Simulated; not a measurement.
# SEr, r2SCAN with spin-orbit coupling: a self-consistent calculation at fixed positions

Program: an electronic-structure code (development build), plane waves with its own PAW datasets. The cell is a crystal's, with a point defect. It was generated, and needn't be a real material.

## Input

Lengths are in Å, energies in eV and positions fractional. Keys for the starting density, mixing and convergence are left out.

```yaml
crystal:
  lattice:
    - [0.014381, 2.850553, 2.841677]
    - [2.853372, 0.00356, 2.852498]
    - [2.865177, 2.873179, -0.008245]
  atoms:
    - { symbol: S, position: [0.032114, 0.958769, 0.95182] }
    - { symbol: Er, position: [0.441159, 0.543799, 0.48485], spin: 3, spin_axis: [0.70612, 0.70809, -0.00203] }
kpoints:
  mp_grid: { grid: [6, 6, 5], shift: [0.5, 0.0, 0.5] }
magnetization:
  noncollinear: true
  spin_orbit: true
scf:
  occupations: { method: fermi_dirac }
hamiltonian:
  pseudopotentials: { kind: paw_fr }
  xc: r2scan
basis:
  ecutwfc: 500
```

## Result

- Free energy: -12987.2781 eV per cell, -6493.6390 eV per atom (its zero depends on the PAW datasets)
- Energy extrapolated to zero smearing: -12987.2253 eV per cell
- Valence electrons: 28
- k-points at the start of the run: 180
- Spin: spinor wavefunctions
- Total spin moment of the cell: about (1.8, 1.8, 0.0) μB

Electrons near each atom are the smooth valence density's integral over a sphere (radii in Å: S 1.32, Er 1.40). The spheres may overlap, only waves up to 11 Å⁻¹ are summed, and the values aren't ionic charges. The spin moments are the program's own, under a smooth weight round each atom that overlaps its neighbours', so an atom can show some of a neighbour's spin and they needn't add up to the total.

| Atom | Electrons | Spin moment (x, y, z), μB |
|---|---|---|
| S 1 | 5.49 | -0.01, -0.01, 0.00 |
| Er 2 | 19.92 | 1.76, 1.76, -0.01 |

Long-wave Fourier components of the smooth valence density, as the integral over the cell of the density times exp(-iG·r), in electrons:

| h k l | d, Å | Re | Im |
|---|---|---|---|
| 0 0 1 | 3.312 | -12.3 | -0.51 |
| 1 1 1 | 3.300 | -12.1 | -1.78 |
| 0 1 0 | 3.294 | -11.7 | 5.00 |
| 1 0 0 | 3.278 | -11.2 | -6.18 |
| 1 0 1 | 2.860 | 15.0 | 6.54 |
| 0 1 1 | 2.852 | 15.8 | -1.21 |
| 1 1 0 | 2.851 | 16.4 | 1.46 |
| 1 1 2 | 2.029 | 10.6 | 3.44 |
| 0 1 -1 | 2.026 | 10.5 | -3.79 |
| 1 2 1 | 2.017 | 10.9 | -0.39 |
| 1 0 -1 | 2.015 | 10.6 | 2.38 |
| 2 1 1 | 2.013 | 9.55 | 5.59 |
| 1 -1 0 | 2.010 | 8.92 | 5.79 |
| 1 0 2 | 1.731 | -6.99 | -4.39 |

A later search on this cell and these settings reached a lower state, so the state above isn't the ground state. An open f shell has many self-consistent states, and a run often ends in a higher one.
